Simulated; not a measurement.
# Li2Cu2As2S4, r2SCAN: a self-consistent calculation at fixed positions

Program: an electronic-structure code (development build), plane waves with its own PAW datasets. The cell is a known structure type with other elements put in, then strained and with its atoms displaced. It was generated, and needn't be a real material.

## Input

Lengths are in Å, energies in eV and positions fractional. Keys for the starting density, mixing and convergence are left out.

```yaml
crystal:
  lattice:
    - [-5.816751, -0.067013, -0.007915]
    - [0.00508, -0.023895, 3.779803]
    - [0.09344, 7.941086, 1.839402]
  atoms:
    - { symbol: Li, position: [0.746834, 0.861749, 0.361734] }
    - { symbol: Li, position: [0.251439, 0.231356, 0.6377] }
    - { symbol: Cu, position: [0.757736, 0.602353, 0.905469] }
    - { symbol: Cu, position: [0.250496, 0.498324, 0.090311] }
    - { symbol: As, position: [0.128682, 0.823101, 0.458581] }
    - { symbol: As, position: [0.632937, 0.29064, 0.538711] }
    - { symbol: S, position: [0.35016, 0.627867, 0.836536] }
    - { symbol: S, position: [0.853433, 0.458702, 0.16886] }
    - { symbol: S, position: [0.351789, 0.934223, 0.239419] }
    - { symbol: S, position: [0.852017, 0.15342, 0.773967] }
kpoints:
  mp_grid: { grid: [3, 5, 3], shift: [0.0, 0.5, 0.5] }
magnetization:
  spin_polarized: false
scf:
  occupations: { method: fermi_dirac, width: 0.0723 }
  lower_state_search: "off"
hamiltonian:
  pseudopotentials: { kind: paw }
  xc: r2scan
basis:
  ecutwfc: 500
```

## Result

- Free energy: -27026.3763 eV per cell, -2702.6376 eV per atom (its zero depends on the PAW datasets)
- Energy extrapolated to zero smearing: -27026.3205 eV per cell
- Valence electrons: 98
- k-points at the start of the run: 23
- Spin: not polarised

Electrons near each atom are the smooth valence density's integral over a sphere (radii in Å: Li 1.40, Cu 1.40, As 1.40, S 1.32). The spheres may overlap, only waves up to 11 Å⁻¹ are summed, and the values aren't ionic charges.

| Atom | Electrons |
|---|---|
| Li 1 | 3.22 |
| Li 2 | 3.14 |
| Cu 3 | 18.86 |
| Cu 4 | 18.82 |
| As 5 | 13.97 |
| As 6 | 13.93 |
| S 7 | 5.35 |
| S 8 | 5.32 |
| S 9 | 5.43 |
| S 10 | 5.45 |

Long-wave Fourier components of the smooth valence density, as its integral over the cell times exp(-iG·r), in electrons:

| h k l | d, Å | Re | Im |
|---|---|---|---|
| 0 0 1 | 7.951 | 6.34 | 0.02 |
| 1 0 0 | 5.816 | 1.06 | 0.16 |
| 1 0 -1 | 4.746 | 20.8 | 2.79 |
| 1 0 1 | 4.643 | -19.4 | -3.51 |
| 0 0 2 | 3.975 | 21.5 | 1.43 |
| 0 1 0 | 3.688 | -25.2 | 8.15 |
| 0 1 1 | 3.667 | -25.2 | 7.58 |
| 1 0 -2 | 3.318 | 21.1 | -5.75 |
| 1 0 2 | 3.247 | -20.6 | 4.73 |
| 1 1 0 | 3.118 | 9.68 | 7.18 |
| 1 -1 -1 | 3.113 | 4.30 | 12.6 |
| 1 -1 0 | 3.111 | -3.19 | -12.3 |
| 0 1 -1 | 3.096 | -30.1 | 10.1 |
| 1 1 1 | 3.090 | -12.6 | -5.62 |

This state isn't known to be the ground state.
